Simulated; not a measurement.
# O7Zn2V2, r2SCAN: a self-consistent calculation at fixed positions

Program: an electronic-structure code (development build), plane waves with its own PAW datasets. The cell is strained, with displaced atoms. It was generated, and needn't be a real material.

## Input

Lengths are in Å, energies in eV and positions fractional. Keys for the starting density, mixing and convergence are left out.

```yaml
crystal:
  lattice:
    - [3.4787797, 4.25576156, 0.07085711]
    - [3.50684901, -4.27881861, 0.00175929]
    - [1.53991709, -0.04437491, -4.95814422]
  atoms:
    - { symbol: O, position: [0.40521632, 0.40503226, 0.76844401], spin: 0.0 }
    - { symbol: O, position: [0.57567189, 0.61544389, 0.20111569], spin: 0.0 }
    - { symbol: O, position: [0.36312835, 0.07224028, 0.28890545], spin: 0.0 }
    - { symbol: O, position: [0.93777512, 0.62989094, 0.72588208], spin: 0.0 }
    - { symbol: O, position: [0.64365922, 0.91750226, 0.71663404], spin: 0.0 }
    - { symbol: O, position: [0.08098403, 0.37102808, 0.30048264], spin: 0.0 }
    - { symbol: Zn, position: [0.30642094, 0.66310518, 0.50121333], spin: 0.0 }
    - { symbol: Zn, position: [0.67023429, 0.31529063, 0.52300613], spin: 0.0 }
    - { symbol: V, position: [0.20384099, 0.20479383, 0.10725452], spin: 2.0 }
    - { symbol: V, position: [0.77363998, 0.79090707, 0.88793703], spin: 2.0 }
    - { symbol: O, position: [0.02282224, 0.99097396, 0.99214406], spin: 0.0 }
kpoints:
  mp_grid: { grid: [4, 4, 4], shift: [0.5, 0.0, 0.0] }
magnetization:
  spin_polarized: true
scf:
  occupations: { method: fermi_dirac, width: 0.0295 }
hamiltonian:
  pseudopotentials: { kind: paw }
  xc: r2scan
basis:
  ecutwfc: 500
```

## Result

- Free energy: -16467.8489 eV per cell, -1497.0772 eV per atom (its zero depends on the PAW datasets)
- Energy extrapolated to zero smearing: -16467.8489 eV per cell
- Valence electrons: 92
- k-points at the start of the run: 32
- Spin: collinear, with every site's spin moment under 0.01 μB

Electrons near each atom are the smooth valence density's integral over a sphere (radii in Å: O 0.95, Zn 1.40, V 1.40). The spheres may overlap, only waves up to 11 Å⁻¹ are summed, and the values aren't ionic charges.

| Atom | Electrons |
|---|---|
| O 1 | 5.72 |
| O 2 | 5.71 |
| O 3 | 5.84 |
| O 4 | 5.80 |
| O 5 | 6.23 |
| O 6 | 5.76 |
| Zn 7 | 11.17 |
| Zn 8 | 10.97 |
| V 9 | 15.30 |
| V 10 | 16.11 |
| O 11 | 5.87 |

Long-wave Fourier components of the smooth valence density, as the integral over the cell of the density times exp(-iG·r), in electrons:

| h k l | d, Å | Re | Im |
|---|---|---|---|
| 0 1 0 | 5.271 | -4.93 | 0.71 |
| 1 0 0 | 5.262 | -4.96 | -2.17 |
| 0 0 1 | 4.973 | -1.10 | 2.48 |
| 1 -1 0 | 4.267 | 18.2 | 1.52 |
| 0 1 1 | 4.136 | -0.69 | 0.76 |
| 1 0 1 | 4.080 | -6.35 | 0.52 |
| 1 1 0 | 3.346 | -7.53 | 1.18 |
| 1 0 -1 | 3.279 | 30.4 | 1.34 |
| 1 -1 -1 | 3.264 | 30.1 | -0.38 |
| 0 1 -1 | 3.255 | 29.0 | 3.03 |
| 1 1 1 | 3.240 | -39.8 | -3.52 |
| 1 -1 1 | 3.213 | 32.5 | -0.60 |
| 0 2 0 | 2.635 | -11.5 | -1.07 |
| 2 0 0 | 2.631 | -12.1 | -4.58 |

This state isn't known to be the ground state.
